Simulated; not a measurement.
# Sm2Cu6, PBE: a self-consistent calculation at fixed positions

Program: an electronic-structure code (development build), plane waves with its own PAW datasets. The cell is a known structure type with other elements put in, then strained and with its atoms displaced. It was generated, and needn't be a real material.

## Input

Lengths are in Å, energies in eV and positions fractional. Keys for the starting density, mixing and convergence are left out.

```yaml
crystal:
  lattice:
    - [6.108656, -0.037037, -0.01034]
    - [-0.028752, 4.738187, 0.011701]
    - [-0.008191, 0.011941, 4.846652]
  atoms:
    - { symbol: Sm, position: [0.991286, 0.00714, 0.656084] }
    - { symbol: Sm, position: [0.485867, 0.488372, 0.353871] }
    - { symbol: Cu, position: [0.99069, 0.511548, 0.350426] }
    - { symbol: Cu, position: [0.496648, 0.999113, 0.644112] }
    - { symbol: Cu, position: [0.258482, 0.001837, 0.163898] }
    - { symbol: Cu, position: [0.76678, 0.004045, 0.149145] }
    - { symbol: Cu, position: [0.746682, 0.488545, 0.859317] }
    - { symbol: Cu, position: [0.248486, 0.500566, 0.853879] }
kpoints:
  mp_grid: { grid: [3, 4, 4], shift: [0.0, 0.0, 0.5] }
magnetization:
  spin_polarized: false
scf:
  occupations: { method: fermi_dirac }
  lower_state_search: "off"
hamiltonian:
  pseudopotentials: { kind: paw }
  xc: pbe
basis:
  ecutwfc: 420
```

## Result

- Free energy: -56230.8436 eV per cell, -7028.8554 eV per atom (its zero depends on the PAW datasets)
- Energy extrapolated to zero smearing: -56230.0446 eV per cell
- Valence electrons: 146
- k-points at the start of the run: 24
- Spin: not polarised

Electrons near each atom are the smooth valence density's integral over a sphere (radii in Å: Sm 1.40, Cu 1.40). The spheres may overlap, only waves up to 11 Å⁻¹ are summed, and the values aren't ionic charges.

| Atom | Electrons |
|---|---|
| Sm 1 | 13.76 |
| Sm 2 | 13.76 |
| Cu 3 | 18.35 |
| Cu 4 | 18.38 |
| Cu 5 | 18.38 |
| Cu 6 | 18.37 |
| Cu 7 | 18.36 |
| Cu 8 | 18.35 |

Long-wave Fourier components of the smooth valence density, as its integral over the cell times exp(-iG·r), in electrons:

| h k l | d, Å | Re | Im |
|---|---|---|---|
| 1 0 0 | 6.108 | 0.72 | 0.13 |
| 0 0 1 | 4.847 | 5.15 | -1.53 |
| 0 1 0 | 4.738 | 0.10 | -1.89 |
| 1 0 -1 | 3.803 | 2.15 | 10.6 |
| 1 0 1 | 3.791 | 0.66 | -7.55 |
| 1 -1 0 | 3.766 | -11.2 | -1.14 |
| 1 1 0 | 3.722 | -8.63 | 1.55 |
| 0 1 1 | 3.396 | -1.03 | -10.5 |
| 0 1 -1 | 3.380 | -2.98 | 8.49 |
| 2 0 0 | 3.054 | -11.6 | 8.60 |
| 1 -1 -1 | 2.982 | 10.4 | 2.10 |
| 1 -1 1 | 2.965 | 4.29 | 0.77 |
| 1 1 1 | 2.954 | 9.40 | 0.91 |
| 1 1 -1 | 2.949 | 8.78 | -1.00 |

This state isn't known to be the ground state.
